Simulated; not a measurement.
# Sr2Au4O8, r2SCAN: a self-consistent calculation at fixed positions

Program: an electronic-structure code (development build), plane waves with its own PAW datasets. The cell is a known structure type with other elements put in, at an estimated volume. It was generated, and needn't be a real material.

## Input

Lengths are in Å, energies in eV and positions fractional. Keys for the starting density, mixing and convergence are left out.

```yaml
crystal:
  lattice:
    - [0.0, 6.253917, 0.0]
    - [6.253917, 0.0, 0.0]
    - [3.126958, 3.126958, -4.985373]
  atoms:
    - { symbol: Sr, position: [0.375, 0.125, 0.75] }
    - { symbol: Sr, position: [0.625, 0.875, 0.25] }
    - { symbol: Au, position: [0.5, 0.5, 0.0] }
    - { symbol: Au, position: [0.0, 0.5, 0.5] }
    - { symbol: Au, position: [0.0, 0.5, 0.0] }
    - { symbol: Au, position: [0.0, 0.0, 0.5] }
    - { symbol: O, position: [0.3447, 0.4758, 0.3436] }
    - { symbol: O, position: [0.9758, 0.3117, 0.8436] }
    - { symbol: O, position: [0.8117, 0.1806, 0.3436] }
    - { symbol: O, position: [0.6806, 0.8447, 0.8436] }
    - { symbol: O, position: [0.6553, 0.5242, 0.6564] }
    - { symbol: O, position: [0.0242, 0.6883, 0.1564] }
    - { symbol: O, position: [0.1883, 0.8194, 0.6564] }
    - { symbol: O, position: [0.3194, 0.1553, 0.1564] }
kpoints:
  mp_grid: { grid: [4, 4, 4], shift: [0.0, 0.0, 0.0] }
magnetization:
  spin_polarized: false
scf:
  occupations: { method: gaussian, width: 0.2246 }
  lower_state_search: "off"
hamiltonian:
  pseudopotentials: { kind: paw }
  xc: r2scan
basis:
  ecutwfc: 500
```

## Result

- Free energy: -64308.9144 eV per cell, -4593.4939 eV per atom (its zero depends on the PAW datasets)
- Energy extrapolated to zero smearing: -64308.9144 eV per cell
- Valence electrons: 144
- k-points at the start of the run: 14
- Spin: not polarised

Electrons near each atom are the smooth valence density's integral over a sphere (radii in Å: Sr 1.40, Au 1.40, O 0.95). The spheres may overlap, only waves up to 11 Å⁻¹ are summed, and the values aren't ionic charges.

| Atom | Electrons |
|---|---|
| Sr 1 | 8.01 |
| Sr 2 | 8.01 |
| Au 3 | 18.50 |
| Au 4 | 18.50 |
| Au 5 | 18.50 |
| Au 6 | 18.50 |
| O 7 | 5.76 |
| O 8 | 5.76 |
| O 9 | 5.76 |
| O 10 | 5.76 |
| O 11 | 5.76 |
| O 12 | 5.76 |
| O 13 | 5.76 |
| O 14 | 5.76 |

Long-wave Fourier components of the smooth valence density, as the integral over the cell of the density times exp(-iG·r), in electrons:

| h k l | d, Å | Re | Im |
|---|---|---|---|
| 0 1 0 | 5.298 | -25.6 | 0.00 |
| 1 0 0 | 5.298 | 25.6 | 0.00 |
| 0 1 1 | 5.298 | -25.6 | 0.00 |
| 1 0 1 | 5.298 | -25.6 | 0.00 |
| 1 1 2 | 3.308 | 8.33 | 0.00 |
| 1 1 0 | 3.308 | -8.33 | 0.00 |
| 1 -1 1 | 3.308 | 8.33 | 0.00 |
| 1 -1 -1 | 3.308 | -8.33 | 0.00 |
| 0 2 1 | 3.127 | -13.2 | 0.00 |
| 2 0 1 | 3.127 | 13.2 | 0.00 |
| 0 1 2 | 2.935 | -18.6 | 0.00 |
| 0 1 -1 | 2.935 | -18.6 | 0.00 |
| 1 0 2 | 2.935 | 18.6 | 0.00 |
| 1 0 -1 | 2.935 | -18.6 | 0.00 |

This state isn't known to be the ground state.
